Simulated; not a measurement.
# Fe4As4Se4, PBE: a self-consistent calculation at fixed positions

Program: an electronic-structure code (development build), plane waves with its own PAW datasets. The cell is a known structure type with other elements put in, then strained and with its atoms displaced. It was generated, and needn't be a real material.

## Input

Lengths are in Å, energies in eV and positions fractional. Keys for the starting density, mixing and convergence are left out.

```yaml
crystal:
  lattice:
    - [6.073442, 0.017451, 0.004872]
    - [0.01719, 5.989347, -0.005005]
    - [2.292435, 0.001867, 5.644167]
  atoms:
    - { symbol: Fe, position: [0.711621, 0.021205, 0.295009] }
    - { symbol: Fe, position: [0.311727, 0.534507, 0.199724] }
    - { symbol: Fe, position: [0.302386, 0.975242, 0.697068] }
    - { symbol: Fe, position: [0.706681, 0.493547, 0.808227] }
    - { symbol: As, position: [0.142989, 0.127397, 0.129986] }
    - { symbol: As, position: [0.854375, 0.627742, 0.366621] }
    - { symbol: As, position: [0.854959, 0.868926, 0.867182] }
    - { symbol: As, position: [0.145236, 0.370714, 0.644417] }
    - { symbol: Se, position: [0.648115, 0.136405, 0.672034] }
    - { symbol: Se, position: [0.34656, 0.643363, 0.842302] }
    - { symbol: Se, position: [0.359783, 0.843071, 0.328333] }
    - { symbol: Se, position: [0.653748, 0.355271, 0.144289] }
kpoints:
  mp_grid: { grid: [3, 3, 3], shift: [0.5, 0.5, 0.5] }
magnetization:
  spin_polarized: false
scf:
  occupations: { method: fermi_dirac }
  lower_state_search: "off"
hamiltonian:
  pseudopotentials: { kind: paw }
  xc: pbe
basis:
  ecutwfc: 420
```

## Result

- Free energy: -59224.5556 eV per cell, -4935.3796 eV per atom (its zero depends on the PAW datasets)
- Energy extrapolated to zero smearing: -59224.5198 eV per cell
- Valence electrons: 188
- k-points at the start of the run: 14
- Spin: not polarised

Electrons near each atom are the smooth valence density's integral over a sphere (radii in Å: Fe 1.40, As 1.40, Se 1.40). The spheres may overlap, only waves up to 11 Å⁻¹ are summed, and the values aren't ionic charges.

| Atom | Electrons |
|---|---|
| Fe 1 | 16.13 |
| Fe 2 | 16.48 |
| Fe 3 | 16.19 |
| Fe 4 | 16.32 |
| As 5 | 13.87 |
| As 6 | 13.85 |
| As 7 | 13.94 |
| As 8 | 13.87 |
| Se 9 | 15.26 |
| Se 10 | 15.39 |
| Se 11 | 15.45 |
| Se 12 | 15.44 |

Long-wave Fourier components of the smooth valence density, as its integral over the cell times exp(-iG·r), in electrons:

| h k l | d, Å | Re | Im |
|---|---|---|---|
| 0 1 0 | 5.989 | -0.45 | 4.04 |
| 0 0 1 | 5.642 | 4.95 | 0.97 |
| 1 0 0 | 5.625 | -18.6 | 1.47 |
| 1 0 1 | 5.047 | -0.35 | 2.20 |
| 1 1 0 | 4.112 | 12.8 | -1.47 |
| 0 1 -1 | 4.110 | -13.2 | -1.14 |
| 0 1 1 | 4.104 | -9.87 | -1.02 |
| 1 -1 0 | 4.088 | -11.4 | 2.92 |
| 1 1 1 | 3.867 | 33.8 | -5.83 |
| 1 -1 1 | 3.852 | 34.1 | -1.80 |
| 1 0 -1 | 3.395 | -1.46 | 0.41 |
| 1 0 2 | 3.019 | -7.33 | 2.79 |
| 2 0 1 | 3.011 | 1.84 | -3.50 |
| 0 2 0 | 2.995 | 31.0 | -4.25 |

This state isn't known to be the ground state.
